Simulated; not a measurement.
# B2Ru3Pd, PBE: a self-consistent calculation at fixed positions

Program: an electronic-structure code (development build), plane waves with its own PAW datasets. The cell is a known structure type with other elements put in, then strained and with its atoms displaced. It was generated, and needn't be a real material.

## Input

Lengths are in Å, energies in eV and positions fractional. Keys for the starting density, mixing and convergence are left out.

```yaml
crystal:
  lattice:
    - [2.594043, 4.463868, -0.020826]
    - [-2.598349, 4.466355, -0.026067]
    - [0.002892, -0.014941, 2.877541]
  atoms:
    - { symbol: B, position: [0.331465, 0.323817, 0.961968] }
    - { symbol: B, position: [0.645003, 0.661205, 0.00238] }
    - { symbol: Ru, position: [0.50082, 0.499864, 0.465267] }
    - { symbol: Ru, position: [0.476487, 0.013059, 0.47118] }
    - { symbol: Ru, position: [0.996211, 0.494756, 0.52189] }
    - { symbol: Pd, position: [0.020896, 0.992326, 0.996567] }
kpoints:
  mp_grid: { grid: [4, 4, 6], shift: [0.0, 0.0, 0.0] }
magnetization:
  spin_polarized: false
scf:
  occupations: { method: fermi_dirac }
  lower_state_search: "off"
hamiltonian:
  pseudopotentials: { kind: paw }
  xc: pbe
basis:
  ecutwfc: 420
```

## Result

- Free energy: -24918.7014 eV per cell, -4153.1169 eV per atom (its zero depends on the PAW datasets)
- Energy extrapolated to zero smearing: -24918.5892 eV per cell
- Valence electrons: 72
- k-points at the start of the run: 52
- Spin: not polarised

Electrons near each atom are the smooth valence density's integral over a sphere (radii in Å: B 1.15, Ru 1.40, Pd 1.40). The spheres may overlap, only waves up to 11 Å⁻¹ are summed, and the values aren't ionic charges.

| Atom | Electrons |
|---|---|
| B 1 | 3.77 |
| B 2 | 3.68 |
| Ru 3 | 16.02 |
| Ru 4 | 15.96 |
| Ru 5 | 15.86 |
| Pd 6 | 17.22 |

Long-wave Fourier components of the smooth valence density, as its integral over the cell times exp(-iG·r), in electrons:

| h k l | d, Å | Re | Im |
|---|---|---|---|
| 0 1 0 | 4.491 | -0.04 | -0.86 |
| 1 0 0 | 4.487 | -0.24 | -3.58 |
| 1 1 0 | 4.465 | 0.17 | -3.03 |
| 0 0 1 | 2.877 | -13.5 | -1.87 |
| 1 -1 0 | 2.596 | 4.10 | -3.66 |
| 1 2 0 | 2.583 | 3.94 | 0.99 |
| 2 1 0 | 2.581 | 3.56 | -0.55 |
| 0 1 -1 | 2.430 | 16.0 | 1.99 |
| 1 1 -1 | 2.430 | 16.5 | 1.34 |
| 1 0 -1 | 2.426 | 15.7 | -4.60 |
| 1 0 1 | 2.418 | 15.7 | 3.80 |
| 0 1 1 | 2.415 | 16.2 | 0.65 |
| 1 1 1 | 2.407 | 15.8 | -1.21 |
| 0 2 0 | 2.245 | 28.5 | 0.05 |

This state isn't known to be the ground state.
